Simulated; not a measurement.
# S4Tl3Ta, a composed functional: a self-consistent calculation at fixed positions

Program: an electronic-structure code (development build), plane waves with its own PAW datasets. The cell is strained, with displaced atoms. It was generated, and needn't be a real material.

## Input

Lengths are in Å, energies in eV and positions fractional. Keys for the starting density, mixing and convergence are left out.

```yaml
crystal:
  lattice:
    - [-3.924485, 3.982017, 3.998359]
    - [3.904975, -3.88097, 3.877801]
    - [3.899784, 3.856269, -3.897311]
  atoms:
    - { symbol: S, position: [0.400109, 0.362348, 0.328263] }
    - { symbol: S, position: [0.569168, 0.97906, 0.944342] }
    - { symbol: S, position: [0.102277, 0.090019, 0.735136] }
    - { symbol: S, position: [0.999496, 0.622956, 0.943205] }
    - { symbol: Tl, position: [0.998868, 0.512659, 0.51215] }
    - { symbol: Tl, position: [0.49698, 0.980801, 0.490276] }
    - { symbol: Tl, position: [0.558683, 0.573118, 0.026877] }
    - { symbol: Ta, position: [0.922475, 0.918537, 0.944122] }
kpoints:
  mp_grid: { grid: [3, 3, 3], shift: [0.5, 0.0, 0.0] }
magnetization:
  spin_polarized: false
scf:
  occupations: { method: fermi_dirac }
  lower_state_search: "off"
hamiltonian:
  pseudopotentials: { kind: paw }
  xc: { exchange: { pbe: 0.66, rpbe: 0.34 }, correlation: pbe }
basis:
  ecutwfc: 420
```

## Result

- Free energy: -47898.6854 eV per cell, -5987.3357 eV per atom (its zero depends on the PAW datasets)
- Energy extrapolated to zero smearing: -47898.6719 eV per cell
- Valence electrons: 76
- k-points at the start of the run: 14
- Spin: not polarised

Electrons near each atom are the smooth valence density's integral over a sphere (radii in Å: S 1.32, Tl 1.40, Ta 1.40). The spheres may overlap, only waves up to 11 Å⁻¹ are summed, and the values aren't ionic charges.

| Atom | Electrons |
|---|---|
| S 1 | 5.03 |
| S 2 | 5.18 |
| S 3 | 5.17 |
| S 4 | 5.42 |
| Tl 5 | 11.16 |
| Tl 6 | 11.14 |
| Tl 7 | 11.17 |
| Ta 8 | 10.98 |

Long-wave Fourier components of the smooth valence density, as the integral over the cell of the density times exp(-iG·r), in electrons:

| h k l | d, Å | Re | Im |
|---|---|---|---|
| 1 0 0 | 5.627 | -0.47 | 4.75 |
| 1 0 -1 | 5.557 | 2.10 | -1.79 |
| 1 -1 0 | 5.547 | 1.78 | -1.42 |
| 0 1 0 | 5.530 | 1.72 | 9.40 |
| 0 0 1 | 5.513 | 5.23 | 5.66 |
| 0 1 -1 | 5.484 | 4.56 | 2.39 |
| 1 1 -1 | 3.937 | 19.2 | 3.40 |
| 1 -1 1 | 3.918 | 26.0 | 0.06 |
| 1 -1 -1 | 3.902 | 25.9 | 0.46 |
| 2 0 -1 | 3.244 | -5.01 | -5.53 |
| 2 -1 0 | 3.237 | -1.94 | -3.97 |
| 1 1 0 | 3.226 | -9.63 | 3.11 |
| 2 -1 -1 | 3.219 | -2.55 | -4.20 |
| 1 0 1 | 3.218 | -0.80 | 17.0 |

This state isn't known to be the ground state.
